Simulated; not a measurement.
# Ge6Lu6Ru4, PBE: a self-consistent calculation at fixed positions

Program: an electronic-structure code (development build), plane waves with its own PAW datasets. The cell is a known structure type with other elements put in, at an estimated volume. It was generated, and needn't be a real material.

## Input

Lengths are in Å, energies in eV and positions fractional. Keys for the starting density, mixing and convergence are left out.

```yaml
crystal:
  lattice:
    - [4.305819, 0.0, 0.0]
    - [2.15291, -5.144268, 0.0]
    - [0.0, 0.0, -14.122886]
  atoms:
    - { symbol: Ge, position: [0.848, 0.304, 0.75] }
    - { symbol: Ge, position: [0.152, 0.696, 0.25] }
    - { symbol: Lu, position: [0.41515, 0.1697, 0.88946] }
    - { symbol: Lu, position: [0.58485, 0.8303, 0.38946] }
    - { symbol: Lu, position: [0.58485, 0.8303, 0.11054] }
    - { symbol: Lu, position: [0.41515, 0.1697, 0.61054] }
    - { symbol: Ru, position: [0.70089, 0.59822, 0.898] }
    - { symbol: Ru, position: [0.29911, 0.40178, 0.398] }
    - { symbol: Ru, position: [0.29911, 0.40178, 0.102] }
    - { symbol: Ru, position: [0.70089, 0.59822, 0.602] }
    - { symbol: Ge, position: [0.122, 0.756, 0.96474] }
    - { symbol: Ge, position: [0.878, 0.244, 0.46474] }
    - { symbol: Ge, position: [0.878, 0.244, 0.03526] }
    - { symbol: Ge, position: [0.122, 0.756, 0.53526] }
    - { symbol: Lu, position: [0.14125, 0.7175, 0.75] }
    - { symbol: Lu, position: [0.85875, 0.2825, 0.25] }
kpoints:
  mp_grid: { grid: [5, 4, 2], shift: [0.0, 0.0, 0.0] }
magnetization:
  spin_polarized: false
scf:
  occupations: { method: fermi_dirac }
  lower_state_search: "off"
hamiltonian:
  pseudopotentials: { kind: paw }
  xc: pbe
basis:
  ecutwfc: 420
```

## Result

- Free energy: -137690.3532 eV per cell, -8605.6471 eV per atom (its zero depends on the PAW datasets)
- Energy extrapolated to zero smearing: -137690.1794 eV per cell
- Valence electrons: 298
- k-points at the start of the run: 22
- Spin: not polarised

Electrons near each atom are the smooth valence density's integral over a sphere (radii in Å: Ge 1.40, Lu 1.40, Ru 1.40). The spheres may overlap, only waves up to 11 Å⁻¹ are summed, and the values aren't ionic charges.

| Atom | Electrons |
|---|---|
| Ge 1 | 13.19 |
| Ge 2 | 13.19 |
| Lu 3 | 22.89 |
| Lu 4 | 22.89 |
| Lu 5 | 22.89 |
| Lu 6 | 22.89 |
| Ru 7 | 15.29 |
| Ru 8 | 15.29 |
| Ru 9 | 15.29 |
| Ru 10 | 15.29 |
| Ge 11 | 13.20 |
| Ge 12 | 13.20 |
| Ge 13 | 13.20 |
| Ge 14 | 13.20 |
| Lu 15 | 22.89 |
| Lu 16 | 22.89 |

Long-wave Fourier components of the smooth valence density, as its integral over the cell times exp(-iG·r), in electrons:

| h k l | d, Å | Re | Im |
|---|---|---|---|
| 0 0 2 | 7.061 | 7.96 | 0.00 |
| 0 1 0 | 5.144 | -17.1 | 0.00 |
| 0 1 1 | 4.834 | -0.17 | 0.00 |
| 0 1 -1 | 4.834 | 0.17 | 0.00 |
| 0 1 2 | 4.158 | 12.9 | 0.00 |
| 0 1 -2 | 4.158 | 12.9 | 0.00 |
| 1 1 0 | 3.972 | -12.7 | 0.00 |
| 1 0 0 | 3.972 | -12.7 | 0.00 |
| 1 1 1 | 3.824 | -17.5 | 0.00 |
| 1 1 -1 | 3.824 | 17.5 | 0.00 |
| 1 0 1 | 3.824 | 17.5 | 0.00 |
| 1 0 -1 | 3.824 | -17.5 | 0.00 |
| 0 0 4 | 3.531 | -21.8 | 0.00 |
| 0 1 3 | 3.473 | 23.6 | 0.00 |

This state isn't known to be the ground state.
